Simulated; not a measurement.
# Fe4Si2O8, PBE +U: a self-consistent calculation at fixed positions

Program: an electronic-structure code (development build), plane waves with its own PAW datasets. The cell matches entry 9005826 of the Crystallography Open Database, at 1.014 times its volume per atom.

## Input

Lengths are in Å, energies in eV and positions fractional. Keys for the starting density, mixing and convergence are left out.

```yaml
crystal:
  lattice:
    - [0.0, 4.1887236, 4.1887236]
    - [4.1887236, 0.0, 4.1887236]
    - [4.1887236, 4.1887236, 0.0]
  atoms:
    - { symbol: Fe, position: [0.625, 0.625, 0.625] }
    - { symbol: Fe, position: [0.125, 0.625, 0.625] }
    - { symbol: Fe, position: [0.625, 0.625, 0.125] }
    - { symbol: Fe, position: [0.625, 0.125, 0.625] }
    - { symbol: Si, position: [0.0, 0.0, 0.0] }
    - { symbol: Si, position: [0.25, 0.25, 0.25] }
    - { symbol: O, position: [0.3654, 0.3654, 0.3654] }
    - { symbol: O, position: [0.3462, 0.8846, 0.8846] }
    - { symbol: O, position: [0.3654, 0.3654, 0.9038] }
    - { symbol: O, position: [0.8846, 0.3462, 0.8846] }
    - { symbol: O, position: [0.9038, 0.3654, 0.3654] }
    - { symbol: O, position: [0.8846, 0.8846, 0.8846] }
    - { symbol: O, position: [0.3654, 0.9038, 0.3654] }
    - { symbol: O, position: [0.8846, 0.8846, 0.3462] }
kpoints:
  mp_grid: { grid: [4, 4, 4], shift: [0.0, 0.0, 0.0] }
magnetization:
  spin_polarized: true
scf:
  occupations: { method: fermi_dirac }
hamiltonian:
  pseudopotentials: { kind: paw }
  xc: pbe
  hubbard:
    projectors: all-electron-ortho-atomic
    sites: [{ species: Fe, l: d, u_eff: 3.29 }]
basis:
  ecutwfc: 420
```

## Result

- Free energy: -23733.1798 eV per cell, -1695.2271 eV per atom (its zero depends on the PAW datasets)
- Energy extrapolated to zero smearing: -23733.1798 eV per cell
- Valence electrons: 120
- k-points at the start of the run: 36 (the crystal's symmetry wasn't imposed)
- Spin: collinear
- Total spin moment of the cell: about 0.0 μB

Electrons near each atom are the smooth valence density's integral over a sphere (radii in Å: Fe 1.40, Si 1.40, O 0.95). The spheres may overlap, only waves up to 11 Å⁻¹ are summed, and the values aren't ionic charges. The spin moments are the program's own, from other spheres that don't overlap.

| Atom | Electrons | Spin moment, μB |
|---|---|---|
| Fe 1 | 15.27 | -3.47 |
| Fe 2 | 15.27 | -3.47 |
| Fe 3 | 15.27 | 3.47 |
| Fe 4 | 15.27 | 3.47 |
| Si 5 | 6.41 | 0.00 |
| Si 6 | 6.41 | 0.00 |
| O 7 | 5.81 | 0.03 |
| O 8 | 5.81 | 0.03 |
| O 9 | 5.81 | -0.03 |
| O 10 | 5.81 | -0.03 |
| O 11 | 5.81 | 0.03 |
| O 12 | 5.81 | 0.03 |
| O 13 | 5.81 | -0.03 |
| O 14 | 5.81 | -0.03 |

Long-wave Fourier components of the smooth valence density, as its integral over the cell times exp(-iG·r), in electrons:

| h k l | d, Å | Re | Im |
|---|---|---|---|
| 0 0 1 | 4.837 | -14.3 | 14.3 |
| 0 1 0 | 4.837 | -14.3 | 14.3 |
| 1 0 0 | 4.837 | -14.3 | 14.3 |
| 1 1 1 | 4.837 | -14.3 | -14.3 |
| 1 2 1 | 2.962 | 2.39 | 0.00 |
| 2 1 1 | 2.962 | 2.38 | 0.00 |
| 0 1 -1 | 2.962 | 2.38 | 0.00 |
| 1 0 -1 | 2.962 | 2.39 | 0.00 |
| 1 1 2 | 2.962 | 2.39 | 0.00 |
| 1 -1 0 | 2.962 | 2.39 | 0.00 |
| 0 1 2 | 2.526 | 15.5 | 15.5 |
| 0 2 1 | 2.526 | 15.5 | 15.5 |
| 1 0 2 | 2.526 | 15.5 | 15.5 |
| 1 1 -1 | 2.526 | 15.5 | -15.5 |

This state isn't known to be the ground state.
